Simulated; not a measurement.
# NaScSe2, a composed functional: a self-consistent calculation at fixed positions

Program: an electronic-structure code (development build), plane waves with its own PAW datasets. The cell is a known structure type with other elements put in, at an estimated volume, with no exact symmetry. It was generated, and needn't be a real material.

## Input

Lengths are in Å, energies in eV and positions fractional. Keys for the starting density, mixing and convergence are left out.

```yaml
crystal:
  lattice:
    - [1.89178026, 3.32707847, 0.02547838]
    - [-1.87937382, 3.31991532, -0.00462655]
    - [0.04888769, -2.19445699, 6.62037842]
  atoms:
    - { symbol: Na, position: [0.002529, 0.027811, 0.007257] }
    - { symbol: Sc, position: [0.493416, 0.499511, 0.508559] }
    - { symbol: Se, position: [0.276279, 0.195541, 0.715313] }
    - { symbol: Se, position: [0.774168, 0.761877, 0.27905] }
kpoints:
  mp_grid: { grid: [6, 6, 3], shift: [0.0, 0.0, 0.0] }
magnetization:
  spin_polarized: false
scf:
  occupations: { method: tetrahedron }
  lower_state_search: "off"
hamiltonian:
  pseudopotentials: { kind: paw }
  xc: { exchange: { pbe: 0.4, rpw86: 0.6 }, correlation: vwn5 }
basis:
  ecutwfc: 420
```

## Result

- Free energy: -14735.2202 eV per cell, -3683.8051 eV per atom (its zero depends on the PAW datasets)
- Valence electrons: 52
- k-points at the start of the run: 56
- Spin: not polarised

Electrons near each atom are the smooth valence density's integral over a sphere (radii in Å: Na 1.40, Sc 1.40, Se 1.40). The spheres may overlap, only waves up to 11 Å⁻¹ are summed, and the values aren't ionic charges.

| Atom | Electrons |
|---|---|
| Na 1 | 8.35 |
| Sc 2 | 9.73 |
| Se 3 | 15.35 |
| Se 4 | 15.30 |

Long-wave Fourier components of the smooth valence density, as its integral over the cell times exp(-iG·r), in electrons:

| h k l | d, Å | Re | Im |
|---|---|---|---|
| 0 0 1 | 6.627 | -7.11 | 0.00 |
| 0 0 2 | 3.313 | -7.85 | -2.13 |
| 1 1 -1 | 3.275 | 0.02 | -1.66 |
| 1 0 0 | 3.250 | -0.03 | -0.37 |
| 0 1 0 | 3.225 | 4.78 | -0.58 |
| 1 1 0 | 3.158 | -9.03 | -0.44 |
| 0 1 -1 | 3.120 | -9.20 | -3.13 |
| 1 0 -1 | 3.103 | -8.45 | 4.71 |
| 1 0 1 | 2.762 | 32.5 | -3.33 |
| 1 1 -2 | 2.755 | 32.5 | -0.98 |
| 0 1 1 | 2.721 | 30.6 | 1.17 |
| 1 1 1 | 2.558 | 8.24 | -1.47 |
| 0 1 -2 | 2.541 | 4.46 | -0.74 |
| 1 0 -2 | 2.511 | 8.33 | -1.83 |

This state isn't known to be the ground state.
